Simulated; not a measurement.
# UPb3, PBE: a self-consistent calculation at fixed positions

Program: an electronic-structure code (development build), plane waves with its own PAW datasets. The cell matches entry 1522379 of the Crystallography Open Database, at 1.042 times its volume per atom.

## Input

Lengths are in Å, energies in eV and positions fractional. Keys for the starting density, mixing and convergence are left out.

```yaml
crystal:
  lattice:
    - [4.856354, 0.0, 0.0]
    - [0.0, 4.856354, 0.0]
    - [0.0, 0.0, 4.856354]
  atoms:
    - { symbol: U, position: [0.0, 0.0, 0.0] }
    - { symbol: Pb, position: [0.0, 0.5, 0.5] }
    - { symbol: Pb, position: [0.5, 0.0, 0.5] }
    - { symbol: Pb, position: [0.5, 0.5, 0.0] }
kpoints:
  mp_grid: { grid: [4, 4, 4], shift: [0.5, 0.5, 0.5] }
magnetization:
  spin_polarized: false
scf:
  occupations: { method: fermi_dirac }
  lower_state_search: "off"
hamiltonian:
  pseudopotentials: { kind: paw }
  xc: pbe
basis:
  ecutwfc: 420
```

## Result

- Free energy: -49809.0972 eV per cell, -12452.2743 eV per atom (its zero depends on the PAW datasets)
- Energy extrapolated to zero smearing: -49808.9450 eV per cell
- Valence electrons: 56
- k-points at the start of the run: 4
- Spin: not polarised

Electrons near each atom are the smooth valence density's integral over a sphere (radii in Å: U 1.40, Pb 1.40). The spheres may overlap, only waves up to 11 Å⁻¹ are summed, and the values aren't ionic charges.

| Atom | Electrons |
|---|---|
| U 1 | 10.81 |
| Pb 2 | 12.07 |
| Pb 3 | 12.07 |
| Pb 4 | 12.07 |

Long-wave Fourier components of the smooth valence density, as the integral over the cell of the density times exp(-iG·r), in electrons:

| h k l | d, Å | Re | Im |
|---|---|---|---|
| 0 0 1 | 4.856 | -1.26 | 0.00 |
| 0 1 0 | 4.856 | -1.26 | 0.00 |
| 1 0 0 | 4.856 | -1.26 | 0.00 |
| 0 1 1 | 3.434 | -1.95 | 0.00 |
| 0 1 -1 | 3.434 | -1.95 | 0.00 |
| 1 0 1 | 3.434 | -1.95 | 0.00 |
| 1 0 -1 | 3.434 | -1.95 | 0.00 |
| 1 1 0 | 3.434 | -1.95 | 0.00 |
| 1 -1 0 | 3.434 | -1.95 | 0.00 |
| 1 1 1 | 2.804 | 25.6 | 0.00 |
| 1 1 -1 | 2.804 | 25.6 | 0.00 |
| 1 -1 1 | 2.804 | 25.6 | 0.00 |
| 1 -1 -1 | 2.804 | 25.6 | 0.00 |
| 0 0 2 | 2.428 | 20.9 | 0.00 |

This state isn't known to be the ground state.
